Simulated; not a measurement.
# Zn2TmGe2, r2SCAN: a self-consistent calculation at fixed positions

Program: an electronic-structure code (development build), plane waves with its own PAW datasets. The cell is a known structure type with other elements put in, at an estimated volume. It was generated, and needn't be a real material.

## Input

Lengths are in Å, energies in eV and positions fractional. Keys for the starting density, mixing and convergence are left out.

```yaml
crystal:
  lattice:
    - [0.0, 4.254015, 0.0]
    - [4.254015, 0.0, 0.0]
    - [2.127008, 2.127008, -5.533944]
  atoms:
    - { symbol: Zn, position: [0.3798, 0.3798, 0.2404] }
    - { symbol: Zn, position: [0.6202, 0.6202, 0.7596] }
    - { symbol: Tm, position: [0.0, 0.0, 0.0] }
    - { symbol: Ge, position: [0.75, 0.25, 0.5] }
    - { symbol: Ge, position: [0.25, 0.75, 0.5] }
kpoints:
  mp_grid: { grid: [5, 5, 3], shift: [0.0, 0.0, 0.0] }
magnetization:
  spin_polarized: false
scf:
  occupations: { method: fermi_dirac, width: 0.01 }
hamiltonian:
  pseudopotentials: { kind: paw }
  xc: r2scan
basis:
  ecutwfc: 500
```

## Result

- Free energy: -28180.3226 eV per cell, -5636.0645 eV per atom (its zero depends on the PAW datasets)
- Energy extrapolated to zero smearing: -28180.3182 eV per cell
- Valence electrons: 75
- k-points at the start of the run: 38 (the crystal's symmetry wasn't imposed)
- Spin: not polarised

Electrons near each atom are the smooth valence density's integral over a sphere (radii in Å: Zn 1.40, Tm 1.40, Ge 1.40). The spheres may overlap, only waves up to 11 Å⁻¹ are summed, and the values aren't ionic charges.

| Atom | Electrons |
|---|---|
| Zn 1 | 11.47 |
| Zn 2 | 11.47 |
| Tm 3 | 20.78 |
| Ge 4 | 13.03 |
| Ge 5 | 13.03 |

Long-wave Fourier components of the smooth valence density, as its integral over the cell times exp(-iG·r), in electrons:

| h k l | d, Å | Re | Im |
|---|---|---|---|
| 0 0 1 | 5.534 | -3.27 | 0.00 |
| 0 1 1 | 3.971 | 3.94 | 0.00 |
| 1 0 1 | 3.971 | 3.93 | 0.00 |
| 0 1 0 | 3.971 | 3.93 | 0.00 |
| 1 0 0 | 3.971 | 3.93 | 0.00 |
| 1 -1 0 | 3.008 | 13.3 | 0.00 |
| 1 1 1 | 3.008 | 13.3 | 0.00 |
| 0 1 2 | 2.787 | 25.5 | 0.00 |
| 1 0 2 | 2.787 | 25.5 | 0.00 |
| 0 1 -1 | 2.787 | 25.5 | 0.00 |
| 1 0 -1 | 2.787 | 25.5 | 0.00 |
| 0 0 2 | 2.767 | 17.4 | 0.00 |
| 1 1 2 | 2.643 | 33.5 | 0.00 |
| 1 -1 1 | 2.643 | 33.5 | 0.00 |

This state isn't known to be the ground state.
